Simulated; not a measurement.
# Rh8Te15, a composed functional: a self-consistent calculation at fixed positions

Program: an electronic-structure code (development build), plane waves with its own PAW datasets. The cell is a crystal's, with a point defect. It was generated, and needn't be a real material.

## Input

Lengths are in Å, energies in eV and positions fractional. Keys for the starting density, mixing and convergence are left out.

```yaml
crystal:
  lattice:
    - [7.724921, -0.115931, -0.007912]
    - [-3.96286, 6.711247, -0.02819]
    - [-0.010919, -0.051228, 10.474254]
  atoms:
    - { symbol: Rh, position: [0.004955, 0.995718, 0.003679] }
    - { symbol: Rh, position: [0.006779, 0.510757, 0.003786] }
    - { symbol: Rh, position: [0.505277, 0.999633, 0.002571] }
    - { symbol: Rh, position: [0.495869, 0.000589, 0.499776] }
    - { symbol: Rh, position: [0.504046, 0.5095, 0.008607] }
    - { symbol: Rh, position: [0.500899, 0.502719, 0.50488] }
    - { symbol: Rh, position: [0.997579, 0.995442, 0.496199] }
    - { symbol: Rh, position: [0.998868, 0.491039, 0.500197] }
    - { symbol: Te, position: [0.170999, 0.328523, 0.11825] }
    - { symbol: Te, position: [0.168523, 0.836385, 0.127023] }
    - { symbol: Te, position: [0.674187, 0.336437, 0.120855] }
    - { symbol: Te, position: [0.672137, 0.326902, 0.627063] }
    - { symbol: Te, position: [0.668418, 0.828843, 0.118504] }
    - { symbol: Te, position: [0.669216, 0.841045, 0.627838] }
    - { symbol: Te, position: [0.163593, 0.340057, 0.623404] }
    - { symbol: Te, position: [0.165727, 0.824627, 0.630713] }
    - { symbol: Te, position: [0.820854, 0.16001, 0.367718] }
    - { symbol: Te, position: [0.840761, 0.670411, 0.371039] }
    - { symbol: Te, position: [0.342405, 0.166001, 0.3759] }
    - { symbol: Te, position: [0.328172, 0.657095, 0.38006] }
    - { symbol: Te, position: [0.331499, 0.675992, 0.874478] }
    - { symbol: Te, position: [0.823269, 0.170259, 0.879229] }
    - { symbol: Te, position: [0.826738, 0.658143, 0.869537] }
kpoints:
  mp_grid: { grid: [3, 3, 2], shift: [0.5, 0.5, 0.5] }
magnetization:
  spin_polarized: false
scf:
  occupations: { method: fermi_dirac }
  lower_state_search: "off"
hamiltonian:
  pseudopotentials: { kind: paw }
  xc:
    exchange: { pbe: { weight: 1.0, kappa: 0.983, mu: 0.1929 } }
    correlation: pbe
basis:
  ecutwfc: 420
```

## Result

- Free energy: -155468.0678 eV per cell, -6759.4812 eV per atom (its zero depends on the PAW datasets)
- Energy extrapolated to zero smearing: -155467.8618 eV per cell
- Valence electrons: 376
- k-points at the start of the run: 9
- Spin: not polarised

Electrons near each atom are the smooth valence density's integral over a sphere (radii in Å: Rh 1.40, Te 1.40). The spheres may overlap, only waves up to 11 Å⁻¹ are summed, and the values aren't ionic charges.

| Atom | Electrons |
|---|---|
| Rh 1 | 16.49 |
| Rh 2 | 16.70 |
| Rh 3 | 16.62 |
| Rh 4 | 16.71 |
| Rh 5 | 16.60 |
| Rh 6 | 16.59 |
| Rh 7 | 16.56 |
| Rh 8 | 16.72 |
| Te 9 | 14.24 |
| Te 10 | 14.24 |
| Te 11 | 14.23 |
| Te 12 | 14.20 |
| Te 13 | 14.23 |
| Te 14 | 14.17 |
| Te 15 | 14.21 |
| Te 16 | 14.16 |
| Te 17 | 14.18 |
| Te 18 | 14.18 |
| Te 19 | 14.19 |
| Te 20 | 14.22 |
| Te 21 | 14.21 |
| Te 22 | 14.20 |
| Te 23 | 14.18 |

Long-wave Fourier components of the smooth valence density, as its integral over the cell times exp(-iG·r), in electrons:

| h k l | d, Å | Re | Im |
|---|---|---|---|
| 0 0 1 | 10.474 | -8.87 | -11.1 |
| 1 -1 0 | 6.768 | -11.9 | 11.4 |
| 0 1 0 | 6.651 | -7.14 | 14.3 |
| 1 0 0 | 6.593 | 6.36 | 13.6 |
| 1 -1 1 | 5.692 | -12.3 | -1.17 |
| 1 -1 -1 | 5.676 | 5.94 | 14.3 |
| 0 1 -1 | 5.639 | 4.80 | 15.6 |
| 1 0 -1 | 5.597 | 12.4 | 5.23 |
| 0 1 1 | 5.590 | -13.2 | 3.91 |
| 1 0 1 | 5.562 | -3.87 | 12.8 |
| 0 0 2 | 5.237 | 115 | -16.6 |
| 1 -1 2 | 4.148 | -7.25 | -4.62 |
| 1 -1 -2 | 4.136 | 8.35 | 11.7 |
| 0 1 -2 | 4.134 | 9.20 | 2.99 |

This state isn't known to be the ground state.
